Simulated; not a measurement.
# Na8F7, PBEsol: a self-consistent calculation at fixed positions

Program: an electronic-structure code (development build), plane waves with its own PAW datasets. The cell is a crystal's, with a point defect. It was generated, and needn't be a real material.

## Input

Lengths are in Å, energies in eV and positions fractional. Keys for the starting density, mixing and convergence are left out.

```yaml
crystal:
  lattice:
    - [0.0, 4.58904774, 4.58904774]
    - [4.58904774, 0.0, 4.58904774]
    - [4.58904774, 4.58904774, 0.0]
  atoms:
    - { symbol: Na, position: [0.0, 0.0, 0.0] }
    - { symbol: Na, position: [0.0, 0.0, 0.5], spin: 0.1667 }
    - { symbol: Na, position: [0.0, 0.5, 0.0], spin: 0.1667 }
    - { symbol: Na, position: [0.0, 0.5, 0.5], spin: 0.1667 }
    - { symbol: Na, position: [0.5, 0.0, 0.0], spin: 0.1667 }
    - { symbol: Na, position: [0.5, 0.0, 0.5], spin: 0.1667 }
    - { symbol: Na, position: [0.5, 0.5, 0.0], spin: 0.1667 }
    - { symbol: Na, position: [0.5, 0.5, 0.5] }
    - { symbol: F, position: [0.25, 0.25, 0.25] }
    - { symbol: F, position: [0.25, 0.25, 0.75] }
    - { symbol: F, position: [0.25, 0.75, 0.25] }
    - { symbol: F, position: [0.25, 0.75, 0.75] }
    - { symbol: F, position: [0.75, 0.25, 0.25] }
    - { symbol: F, position: [0.75, 0.25, 0.75] }
    - { symbol: F, position: [0.75, 0.75, 0.25] }
kpoints:
  mp_grid: { grid: [4, 4, 4], shift: [0.0, 0.0, 0.0] }
magnetization:
  spin_polarized: true
scf:
  occupations: { method: fermi_dirac }
hamiltonian:
  pseudopotentials: { kind: paw }
  xc: pbesol
basis:
  ecutwfc: 420
```

## Result

- Free energy: -17427.2415 eV per cell, -1161.8161 eV per atom (its zero depends on the PAW datasets)
- Energy extrapolated to zero smearing: -17427.2314 eV per cell
- Valence electrons: 121
- k-points at the start of the run: 8
- Spin: collinear
- Total spin moment of the cell: about 0.9 μB

Electrons near each atom are the smooth valence density's integral over a sphere (radii in Å: Na 1.40, F 0.96). The spheres may overlap, only waves up to 11 Å⁻¹ are summed, and the values aren't ionic charges. The spin moments are the program's own, from other spheres that don't overlap.

| Atom | Electrons | Spin moment, μB |
|---|---|---|
| Na 1 | 8.51 | 0.00 |
| Na 2 | 8.48 | 0.01 |
| Na 3 | 8.48 | 0.01 |
| Na 4 | 8.48 | 0.01 |
| Na 5 | 8.48 | 0.01 |
| Na 6 | 8.48 | 0.01 |
| Na 7 | 8.48 | 0.01 |
| Na 8 | 8.51 | 0.00 |
| F 9 | 6.72 | 0.00 |
| F 10 | 6.71 | 0.01 |
| F 11 | 6.71 | 0.01 |
| F 12 | 6.71 | 0.01 |
| F 13 | 6.71 | 0.01 |
| F 14 | 6.71 | 0.01 |
| F 15 | 6.71 | 0.01 |

Long-wave Fourier components of the smooth valence density, as its integral over the cell times exp(-iG·r), in electrons:

| h k l | d, Å | Re | Im |
|---|---|---|---|
| 0 0 1 | 5.299 | 0.00 | -6.52 |
| 0 1 0 | 5.299 | 0.00 | -6.52 |
| 1 0 0 | 5.299 | 0.00 | -6.52 |
| 1 1 1 | 5.299 | 0.00 | 6.52 |
| 0 1 1 | 4.589 | 6.37 | 0.00 |
| 1 0 1 | 4.589 | 6.37 | 0.00 |
| 1 1 0 | 4.589 | 6.37 | 0.00 |
| 0 1 -1 | 3.245 | -5.69 | 0.00 |
| 1 0 -1 | 3.245 | -5.69 | 0.00 |
| 1 1 2 | 3.245 | -5.69 | 0.00 |
| 1 2 1 | 3.245 | -5.69 | 0.00 |
| 1 -1 0 | 3.245 | -5.69 | 0.00 |
| 2 1 1 | 3.245 | -5.69 | 0.00 |
| 0 1 2 | 2.767 | 0.00 | 5.24 |

This state isn't known to be the ground state.
